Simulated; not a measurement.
# Pt4In2Sr4, a composed functional: a self-consistent calculation at fixed positions

Program: an electronic-structure code (development build), plane waves with its own PAW datasets. The cell is a slab in vacuum. It was generated, and needn't be a real material.

## Input

Lengths are in Å, energies in eV and positions fractional. Keys for the starting density, mixing and convergence are left out.

```yaml
crystal:
  lattice:
    - [8.074712, 0.0, 0.0]
    - [1.082737, 5.673708, 0.0]
    - [0.0, 0.0, 21.41715674]
  atoms:
    - { symbol: Pt, position: [0.006845, 0.308732, 0.39999759] }
    - { symbol: Pt, position: [0.539765, 0.398248, 0.57340841] }
    - { symbol: Pt, position: [0.008465, 0.73815, 0.39687808] }
    - { symbol: Pt, position: [0.490043, 0.146648, 0.46455855] }
    - { symbol: In, position: [0.802562, 0.611102, 0.60312192] }
    - { symbol: In, position: [0.272792, 0.002859, 0.42976003] }
    - { symbol: Sr, position: [0.63501, 0.626975, 0.44686229] }
    - { symbol: Sr, position: [0.906906, 0.09447, 0.51328749] }
    - { symbol: Sr, position: [0.42929, 0.96941, 0.57895557] }
    - { symbol: Sr, position: [0.20444, 0.492977, 0.52347381] }
kpoints:
  mp_grid: { grid: [3, 3, 1], shift: [0.5, 0.5, 0.0] }
magnetization:
  spin_polarized: false
scf:
  occupations: { method: fermi_dirac }
  lower_state_search: "off"
hamiltonian:
  pseudopotentials: { kind: paw }
  xc: { exchange: b88, correlation: lda }
efield:
  axis: 3
  dipole_correction: true
  amplitude: 0.183
basis:
  ecutwfc: 420
```

## Result

- Free energy: -76369.7041 eV per cell, -7636.9704 eV per atom (its zero depends on the PAW datasets)
- Energy extrapolated to zero smearing: -76369.5947 eV per cell
- Valence electrons: 138
- k-points at the start of the run: 5
- Spin: not polarised

Electrons near each atom are the smooth valence density's integral over a sphere (radii in Å: Pt 1.40, In 1.40, Sr 1.40). The spheres may overlap, only waves up to 11 Å⁻¹ are summed, and the values aren't ionic charges.

| Atom | Electrons |
|---|---|
| Pt 1 | 17.00 |
| Pt 2 | 17.04 |
| Pt 3 | 16.88 |
| Pt 4 | 17.33 |
| In 5 | 11.45 |
| In 6 | 11.97 |
| Sr 7 | 8.06 |
| Sr 8 | 8.09 |
| Sr 9 | 8.20 |
| Sr 10 | 8.13 |

Long-wave Fourier components of the smooth valence density, as its integral over the cell times exp(-iG·r), in electrons:

| h k l | d, Å | Re | Im |
|---|---|---|---|
| 0 0 1 | 21.417 | -121 | -11.4 |
| 0 0 2 | 10.709 | 77.4 | 18.3 |
| 1 0 0 | 7.932 | -1.12 | 0.30 |
| 1 0 1 | 7.438 | -5.12 | -20.4 |
| 1 0 -1 | 7.438 | 15.1 | 22.0 |
| 0 0 3 | 7.139 | -24.5 | -18.4 |
| 1 0 2 | 6.374 | 1.95 | 29.3 |
| 1 0 -2 | 6.374 | -30.0 | -36.0 |
| 0 1 0 | 5.674 | -6.51 | -11.7 |
| 0 1 1 | 5.484 | 3.37 | 3.74 |
| 0 1 -1 | 5.484 | 4.52 | 21.3 |
| 0 0 4 | 5.354 | -18.9 | 12.9 |
| 1 0 3 | 5.306 | 6.55 | -23.8 |
| 1 0 -3 | 5.306 | 37.5 | 35.0 |

This state isn't known to be the ground state.
